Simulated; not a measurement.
# YHg, HSE06: a self-consistent calculation at fixed positions

Program: an electronic-structure code (development build), plane waves with its own PAW datasets. The cell is a known structure type with other elements put in, then strained and with its atoms displaced. It was generated, and needn't be a real material.

## Input

Lengths are in Å, energies in eV and positions fractional. Keys for the starting density, mixing and convergence are left out.

```yaml
crystal:
  lattice:
    - [3.666914, 0.079276, 0.031329]
    - [0.079276, 3.692915, -0.042968]
    - [0.031329, -0.042968, 3.70705]
  atoms:
    - { symbol: "Y", position: [0.995117, 0.001988, 0.020013] }
    - { symbol: Hg, position: [0.504389, 0.488112, 0.5083] }
kpoints:
  mp_grid: { grid: [3, 3, 3], shift: [0, 0, 0] }
magnetization:
  spin_polarized: false
scf:
  occupations: { method: fermi_dirac }
hamiltonian:
  pseudopotentials: { kind: paw }
  xc: hse06
basis:
  ecutwfc: 420
```

## Result

The hybrid ran on the mesh above. Its free energy and density were then corrected to a 5×5×5 mesh, by adding the change that a PBE run showed between the two meshes.

- Free energy: -17668.9892 eV per cell, -8834.4946 eV per atom (its zero depends on the PAW datasets)
- Valence electrons: 31
- k-points at the start of the run: 14
- Spin: not polarised

Electrons near each atom are the smooth valence density's integral over a sphere (radii in Å: Y 1.40, Hg 1.40). The spheres may overlap, only waves up to 11 Å⁻¹ are summed, and the values aren't ionic charges.

| Atom | Electrons |
|---|---|
| Y 1 | 8.77 |
| Hg 2 | 18.72 |

Long-wave Fourier components of the smooth valence density, as its integral over the cell times exp(-iG·r), in electrons:

| h k l | d, Å | Re | Im |
|---|---|---|---|
| 0 0 1 | 3.706 | -8.20 | -0.05 |
| 0 1 0 | 3.690 | -8.12 | -1.17 |
| 1 0 0 | 3.664 | -8.13 | 0.60 |
| 1 1 0 | 2.658 | 15.6 | 0.61 |
| 0 1 -1 | 2.646 | 15.4 | 1.90 |
| 1 0 1 | 2.629 | 15.3 | -1.29 |
| 0 1 1 | 2.584 | 15.0 | -0.34 |
| 1 0 -1 | 2.583 | 15.0 | 0.93 |
| 1 -1 0 | 2.545 | 14.8 | -0.91 |
| 1 1 -1 | 2.164 | -5.24 | -0.37 |
| 1 1 1 | 2.156 | -5.24 | -0.32 |
| 1 -1 1 | 2.127 | -5.05 | 1.03 |
| 1 -1 -1 | 2.071 | -5.00 | 0.93 |
| 0 0 2 | 1.853 | 9.07 | -1.30 |

This state isn't known to be the ground state.
